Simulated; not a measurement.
# ZnWO6Sr2, PBE: a self-consistent calculation at fixed positions

Program: an electronic-structure code (development build), plane waves with its own PAW datasets. The cell matches entry 1541623 of the Crystallography Open Database, at 0.996 times its volume per atom.

## Input

Lengths are in Å, energies in eV and positions fractional. Keys for the starting density, mixing and convergence are left out.

```yaml
crystal:
  lattice:
    - [0.0, 3.972989, 3.972989]
    - [3.972989, 0.0, 3.972989]
    - [3.972989, 3.972989, 0.0]
  atoms:
    - { symbol: Zn, position: [0.5, 0.5, 0.5] }
    - { symbol: W, position: [0.0, 0.0, 0.0] }
    - { symbol: O, position: [0.725, 0.275, 0.275] }
    - { symbol: O, position: [0.275, 0.725, 0.275] }
    - { symbol: O, position: [0.275, 0.725, 0.725] }
    - { symbol: O, position: [0.725, 0.275, 0.725] }
    - { symbol: O, position: [0.275, 0.275, 0.725] }
    - { symbol: O, position: [0.725, 0.725, 0.275] }
    - { symbol: Sr, position: [0.25, 0.25, 0.25] }
    - { symbol: Sr, position: [0.75, 0.75, 0.75] }
kpoints:
  mp_grid: { grid: [4, 4, 4], shift: [0.0, 0.0, 0.0] }
magnetization:
  spin_polarized: false
scf:
  occupations: { method: cold, width: 0.1223 }
  lower_state_search: "off"
hamiltonian:
  pseudopotentials: { kind: paw }
  xc: pbe
basis:
  ecutwfc: 420
```

## Result

- Free energy: -24198.5752 eV per cell, -2419.8575 eV per atom (its zero depends on the PAW datasets)
- Energy extrapolated to zero smearing: -24198.5746 eV per cell
- Valence electrons: 82
- k-points at the start of the run: 8
- Spin: not polarised

Electrons near each atom are the smooth valence density's integral over a sphere (radii in Å: Zn 1.40, W 1.40, O 0.95, Sr 1.40). The spheres may overlap, only waves up to 11 Å⁻¹ are summed, and the values aren't ionic charges.

| Atom | Electrons |
|---|---|
| Zn 1 | 14.39 |
| W 2 | 12.05 |
| O 3 | 5.67 |
| O 4 | 5.67 |
| O 5 | 5.67 |
| O 6 | 5.67 |
| O 7 | 5.67 |
| O 8 | 5.67 |
| Sr 9 | 8.03 |
| Sr 10 | 8.03 |

Long-wave Fourier components of the smooth valence density, as its integral over the cell times exp(-iG·r), in electrons:

| h k l | d, Å | Re | Im |
|---|---|---|---|
| 0 0 1 | 4.588 | -4.95 | 0.00 |
| 0 1 0 | 4.588 | -4.95 | 0.00 |
| 1 0 0 | 4.588 | -4.95 | 0.00 |
| 1 1 1 | 4.588 | -4.95 | 0.00 |
| 0 1 1 | 3.973 | 17.2 | 0.00 |
| 1 0 1 | 3.973 | 17.2 | 0.00 |
| 1 1 0 | 3.973 | 17.2 | 0.00 |
| 1 2 1 | 2.809 | 15.4 | 0.00 |
| 2 1 1 | 2.809 | 15.4 | 0.00 |
| 0 1 -1 | 2.809 | 15.4 | 0.00 |
| 1 0 -1 | 2.809 | 15.4 | 0.00 |
| 1 1 2 | 2.809 | 15.4 | 0.00 |
| 1 -1 0 | 2.809 | 15.4 | 0.00 |
| 0 1 2 | 2.396 | -0.98 | 0.00 |

This state isn't known to be the ground state.
